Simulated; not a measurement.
# CsFe2Sb2, PBE: a self-consistent calculation at fixed positions

Program: an electronic-structure code (development build), plane waves with its own PAW datasets. The cell is strained, with displaced atoms. It was generated, and needn't be a real material.

## Input

Lengths are in Å, energies in eV and positions fractional. Keys for the starting density, mixing and convergence are left out.

```yaml
crystal:
  lattice:
    - [-0.040726, 3.996773, -0.026624]
    - [3.983909, -0.040726, -0.097446]
    - [2.149065, 2.026512, -7.543256]
  atoms:
    - { symbol: Cs, position: [0.036561, 0.00198, 0.994062] }
    - { symbol: Fe, position: [0.767983, 0.277285, 0.478553] }
    - { symbol: Fe, position: [0.269177, 0.748281, 0.502129] }
    - { symbol: Sb, position: [0.366874, 0.379903, 0.269078] }
    - { symbol: Sb, position: [0.6637, 0.651485, 0.750488] }
kpoints:
  mp_grid: { grid: [5, 5, 3], shift: [0.0, 0.0, 0.0] }
magnetization:
  spin_polarized: false
scf:
  occupations: { method: fermi_dirac }
  lower_state_search: "off"
hamiltonian:
  pseudopotentials: { kind: paw }
  xc: pbe
basis:
  ecutwfc: 420
```

## Result

- Free energy: -27598.8167 eV per cell, -5519.7633 eV per atom (its zero depends on the PAW datasets)
- Energy extrapolated to zero smearing: -27598.6869 eV per cell
- Valence electrons: 71
- k-points at the start of the run: 38
- Spin: not polarised

Electrons near each atom are the smooth valence density's integral over a sphere (radii in Å: Cs 1.40, Fe 1.40, Sb 1.40). The spheres may overlap, only waves up to 11 Å⁻¹ are summed, and the values aren't ionic charges.

| Atom | Electrons |
|---|---|
| Cs 1 | 6.78 |
| Fe 2 | 15.50 |
| Fe 3 | 15.46 |
| Sb 4 | 13.29 |
| Sb 5 | 13.15 |

Long-wave Fourier components of the smooth valence density, as its integral over the cell times exp(-iG·r), in electrons:

| h k l | d, Å | Re | Im |
|---|---|---|---|
| 0 0 1 | 7.474 | -24.3 | -1.46 |
| 0 1 1 | 3.893 | -10.1 | 2.55 |
| 1 0 1 | 3.874 | -9.73 | 1.59 |
| 1 0 0 | 3.847 | -8.33 | 0.20 |
| 0 1 0 | 3.800 | -11.7 | 1.49 |
| 0 0 2 | 3.737 | 8.65 | 5.91 |
| 0 1 2 | 3.186 | 18.1 | -2.76 |
| 1 0 2 | 3.139 | 11.9 | -3.25 |
| 1 0 -1 | 3.096 | 16.5 | -1.06 |
| 0 1 -1 | 3.039 | 20.8 | -1.21 |
| 1 -1 0 | 2.850 | -2.42 | 0.28 |
| 1 1 1 | 2.791 | -3.16 | -1.74 |
| 1 -1 -1 | 2.685 | 21.3 | -2.78 |
| 1 1 2 | 2.653 | 24.8 | -2.47 |

This state isn't known to be the ground state.
